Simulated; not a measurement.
# RbZn4P3, a composed functional: a self-consistent calculation at fixed positions

Program: an electronic-structure code (development build), plane waves with its own PAW datasets. The cell is strained, with displaced atoms. It was generated, and needn't be a real material.

## Input

Lengths are in Å, energies in eV and positions fractional. Keys for the starting density, mixing and convergence are left out.

```yaml
crystal:
  lattice:
    - [4.037869, 0.001153, -0.006378]
    - [0.001153, 4.006233, -5.5e-05]
    - [-0.01582, -0.000136, 10.022847]
  atoms:
    - { symbol: Rb, position: [0.000979, 0.992379, 0.503208] }
    - { symbol: Zn, position: [0.999473, 0.501808, 0.155484] }
    - { symbol: Zn, position: [0.494518, 0.980394, 0.15326] }
    - { symbol: Zn, position: [0.00052, 0.501739, 0.844319] }
    - { symbol: Zn, position: [0.496924, 0.987099, 0.841868] }
    - { symbol: P, position: [0.494699, 0.50751, 0.281648] }
    - { symbol: P, position: [0.504271, 0.503512, 0.711058] }
    - { symbol: P, position: [0.999905, 0.00901, 0.997333] }
kpoints:
  mp_grid: { grid: [5, 5, 2], shift: [0.0, 0.5, 0.0] }
magnetization:
  spin_polarized: false
scf:
  occupations: { method: fermi_dirac }
  lower_state_search: "off"
hamiltonian:
  pseudopotentials: { kind: paw }
  xc: { exchange: slater, correlation: none }
basis:
  ecutwfc: 420
```

## Result

- Free energy: -17858.6723 eV per cell, -2232.3340 eV per atom (its zero depends on the PAW datasets)
- Energy extrapolated to zero smearing: -17858.6648 eV per cell
- Valence electrons: 72
- k-points at the start of the run: 26
- Spin: not polarised

Electrons near each atom are the smooth valence density's integral over a sphere (radii in Å: Rb 1.40, Zn 1.40, P 1.39). The spheres may overlap, only waves up to 11 Å⁻¹ are summed, and the values aren't ionic charges.

| Atom | Electrons |
|---|---|
| Rb 1 | 7.36 |
| Zn 2 | 11.41 |
| Zn 3 | 11.42 |
| Zn 4 | 11.38 |
| Zn 5 | 11.40 |
| P 6 | 4.58 |
| P 7 | 4.54 |
| P 8 | 4.66 |

Long-wave Fourier components of the smooth valence density, as its integral over the cell times exp(-iG·r), in electrons:

| h k l | d, Å | Re | Im |
|---|---|---|---|
| 0 0 1 | 10.023 | 20.1 | 0.41 |
| 0 0 2 | 5.011 | -11.9 | -0.69 |
| 1 0 0 | 4.038 | 2.57 | -0.57 |
| 0 1 0 | 4.006 | 2.45 | 2.48 |
| 1 0 -1 | 3.749 | -1.21 | -0.27 |
| 1 0 1 | 3.741 | -1.65 | -0.23 |
| 0 1 -1 | 3.720 | -1.90 | 0.38 |
| 0 1 1 | 3.720 | -1.15 | 1.09 |
| 0 0 3 | 3.341 | -34.5 | -0.25 |
| 1 0 -2 | 3.149 | 9.94 | -0.08 |
| 1 0 2 | 3.139 | 9.83 | 0.40 |
| 0 1 -2 | 3.129 | 9.42 | -0.65 |
| 0 1 2 | 3.129 | 10.1 | -0.86 |
| 1 1 0 | 2.845 | -23.9 | -1.96 |

This state isn't known to be the ground state.
